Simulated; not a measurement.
# HgAg2I4, r2SCAN: a self-consistent calculation at fixed positions

Program: an electronic-structure code (development build), plane waves with its own PAW datasets. The cell is strained, with displaced atoms. It was generated, and needn't be a real material.

## Input

Lengths are in Å, energies in eV and positions fractional. Keys for the starting density, mixing and convergence are left out.

```yaml
crystal:
  lattice:
    - [6.382371, 0.064198, 0.048489]
    - [0.064198, 6.36219, -0.059339]
    - [0.048489, -0.059339, 6.440896]
  atoms:
    - { symbol: Hg, position: [0.012932, 0.026082, 0.967478] }
    - { symbol: Ag, position: [0.973821, 0.552362, 0.554341] }
    - { symbol: Ag, position: [0.503859, 0.0017, 0.471792] }
    - { symbol: I, position: [0.228761, 0.284958, 0.261548] }
    - { symbol: I, position: [0.263526, 0.747393, 0.730129] }
    - { symbol: I, position: [0.743257, 0.717672, 0.191566] }
    - { symbol: I, position: [0.760233, 0.272373, 0.733638] }
kpoints:
  mp_grid: { grid: [3, 3, 3], shift: [0.5, 0.5, 0.0] }
magnetization:
  spin_polarized: false
scf:
  occupations: { method: fermi_dirac }
  lower_state_search: "off"
hamiltonian:
  pseudopotentials: { kind: paw }
  xc: r2scan
basis:
  ecutwfc: 500
```

## Result

- Free energy: -59149.5526 eV per cell, -8449.9361 eV per atom (its zero depends on the PAW datasets)
- Energy extrapolated to zero smearing: -59149.5526 eV per cell
- Valence electrons: 126
- k-points at the start of the run: 14
- Spin: not polarised

Electrons near each atom are the smooth valence density's integral over a sphere (radii in Å: Hg 1.40, Ag 1.40, I 1.40). The spheres may overlap, only waves up to 11 Å⁻¹ are summed, and the values aren't ionic charges.

| Atom | Electrons |
|---|---|
| Hg 1 | 18.52 |
| Ag 2 | 18.16 |
| Ag 3 | 17.95 |
| I 4 | 15.09 |
| I 5 | 15.18 |
| I 6 | 15.07 |
| I 7 | 15.17 |

Long-wave Fourier components of the smooth valence density, as the integral over the cell of the density times exp(-iG·r), in electrons:

| h k l | d, Å | Re | Im |
|---|---|---|---|
| 0 0 1 | 6.439 | -14.8 | 7.05 |
| 1 0 0 | 6.381 | 18.5 | 1.93 |
| 0 1 0 | 6.360 | 9.82 | 2.65 |
| 0 1 -1 | 4.568 | 15.4 | -0.62 |
| 1 0 1 | 4.568 | 14.7 | 11.6 |
| 1 1 0 | 4.551 | -15.5 | -6.43 |
| 1 0 -1 | 4.498 | 17.3 | -7.71 |
| 0 1 1 | 4.483 | 11.2 | -3.08 |
| 1 -1 0 | 4.460 | -14.3 | -3.08 |
| 1 1 -1 | 3.721 | 33.8 | -53.3 |
| 1 1 1 | 3.712 | 36.9 | 39.5 |
| 1 -1 1 | 3.708 | 50.4 | -37.9 |
| 1 -1 -1 | 3.626 | 41.6 | 49.8 |
| 0 0 2 | 3.220 | -4.52 | -8.99 |

This state isn't known to be the ground state.
